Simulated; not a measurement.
# Ti2In2Au4, a composed functional: a self-consistent calculation at fixed positions

Program: an electronic-structure code (development build), plane waves with its own PAW datasets. The cell is strained, with displaced atoms. It was generated, and needn't be a real material.

## Input

Lengths are in Å, energies in eV and positions fractional. Keys for the starting density, mixing and convergence are left out.

```yaml
crystal:
  lattice:
    - [-3.285471, 0.043077, 3.326989]
    - [3.24797, -0.015004, 3.289488]
    - [-0.058081, 6.639271, 0.028073]
  atoms:
    - { symbol: Ti, position: [0.963899, 0.946237, 0.477914] }
    - { symbol: Ti, position: [0.454441, 0.546851, 0.990557] }
    - { symbol: In, position: [0.002555, 0.020246, 0.973915] }
    - { symbol: In, position: [0.504195, 0.512606, 0.490258] }
    - { symbol: Au, position: [0.941733, 0.539229, 0.251461] }
    - { symbol: Au, position: [0.507428, 0.990525, 0.712689] }
    - { symbol: Au, position: [0.055359, 0.557688, 0.779833] }
    - { symbol: Au, position: [0.542612, 0.947402, 0.25567] }
kpoints:
  mp_grid: { grid: [2, 2, 2], shift: [0, 0, 0] }
magnetization:
  spin_polarized: false
scf:
  occupations: { method: fermi_dirac }
hamiltonian:
  pseudopotentials: { kind: paw }
  xc: { preset: r2scan0, exx: 0.231 }
basis:
  ecutwfc: 500
```

## Result

The hybrid ran on the mesh above. Its free energy and density were then corrected to a 4×4×3 mesh, by adding the change that an r2SCAN run showed between the two meshes.

- Free energy: -68872.2455 eV per cell, -8609.0307 eV per atom (its zero depends on the PAW datasets)
- Valence electrons: 126
- k-points at the start of the run: 8
- Spin: not polarised

Electrons near each atom are the smooth valence density's integral over a sphere (radii in Å: Ti 1.40, In 1.40, Au 1.40). The spheres may overlap, only waves up to 11 Å⁻¹ are summed, and the values aren't ionic charges.

| Atom | Electrons |
|---|---|
| Ti 1 | 10.95 |
| Ti 2 | 10.86 |
| In 3 | 11.62 |
| In 4 | 11.71 |
| Au 5 | 18.18 |
| Au 6 | 18.08 |
| Au 7 | 18.19 |
| Au 8 | 18.19 |

Long-wave Fourier components of the smooth valence density, as its integral over the cell times exp(-iG·r), in electrons:

| h k l | d, Å | Re | Im |
|---|---|---|---|
| 0 0 1 | 6.638 | -1.60 | -0.43 |
| 1 0 0 | 4.675 | -1.24 | 4.62 |
| 0 1 0 | 4.622 | 0.45 | 20.5 |
| 1 0 1 | 3.856 | 21.0 | -5.91 |
| 0 1 -1 | 3.805 | -6.92 | -3.16 |
| 1 0 -1 | 3.789 | -5.48 | -6.05 |
| 0 1 1 | 3.782 | -1.42 | -0.13 |
| 0 0 2 | 3.319 | -17.6 | 6.81 |
| 1 1 0 | 3.308 | -17.2 | 7.99 |
| 1 -1 0 | 3.266 | -15.7 | 5.78 |
| 1 1 1 | 2.971 | -6.15 | 0.85 |
| 1 -1 1 | 2.951 | -1.89 | 1.23 |
| 1 1 -1 | 2.951 | 11.4 | -6.23 |
| 1 -1 -1 | 2.910 | 1.37 | 7.99 |

This state isn't known to be the ground state.
